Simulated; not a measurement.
# NaYbS2, r2SCAN: a self-consistent calculation at fixed positions

Program: an electronic-structure code (development build), plane waves with its own PAW datasets. The cell is a known structure type with other elements put in, at an estimated volume. It was generated, and needn't be a real material.

## Input

Lengths are in Å, energies in eV and positions fractional. Keys for the starting density, mixing and convergence are left out.

```yaml
crystal:
  lattice:
    - [1.960399, 3.395508, 0.0]
    - [-1.960399, 3.395508, 0.0]
    - [0.0, -2.263669, 6.691876]
  atoms:
    - { symbol: Na, position: [0.0, 0.0, 0.0] }
    - { symbol: Yb, position: [0.5, 0.5, 0.5] }
    - { symbol: S, position: [0.24238, 0.24238, 0.72714] }
    - { symbol: S, position: [0.75762, 0.75762, 0.27286] }
kpoints:
  mp_grid: { grid: [5, 5, 3], shift: [0.5, 0.5, 0.0] }
magnetization:
  spin_polarized: false
scf:
  occupations: { method: fermi_dirac }
  lower_state_search: standard
hamiltonian:
  pseudopotentials: { kind: paw }
  xc: r2scan
basis:
  ecutwfc: 500
```

## Result

- Free energy: -17113.5371 eV per cell, -4278.3843 eV per atom (its zero depends on the PAW datasets)
- Energy extrapolated to zero smearing: -17113.4399 eV per cell
- Valence electrons: 45
- k-points at the start of the run: 24
- Spin: not polarised

Electrons near each atom are the smooth valence density's integral over a sphere (radii in Å: Na 1.40, Yb 1.40, S 1.32). The spheres may overlap, only waves up to 11 Å⁻¹ are summed, and the values aren't ionic charges.

| Atom | Electrons |
|---|---|
| Na 1 | 8.25 |
| Yb 2 | 21.98 |
| S 3 | 5.39 |
| S 4 | 5.39 |

Long-wave Fourier components of the smooth valence density, as the integral over the cell of the density times exp(-iG·r), in electrons:

| h k l | d, Å | Re | Im |
|---|---|---|---|
| 0 0 1 | 6.692 | -15.0 | 0.00 |
| 0 1 0 | 3.348 | -10.1 | 0.00 |
| 1 1 -1 | 3.348 | -10.1 | 0.00 |
| 1 0 0 | 3.348 | -10.1 | 0.00 |
| 0 0 2 | 3.346 | 18.2 | 0.00 |
| 0 1 -1 | 3.216 | 17.9 | 0.00 |
| 1 1 0 | 3.216 | 17.9 | 0.00 |
| 1 0 -1 | 3.216 | 17.9 | 0.00 |
| 1 1 -2 | 2.812 | 26.9 | 0.00 |
| 0 1 1 | 2.812 | 26.9 | 0.00 |
| 1 0 1 | 2.812 | 26.9 | 0.00 |
| 0 1 -2 | 2.593 | -7.66 | 0.00 |
| 1 1 1 | 2.593 | -7.66 | 0.00 |
| 1 0 -2 | 2.593 | -7.66 | 0.00 |

This state isn't known to be the ground state.
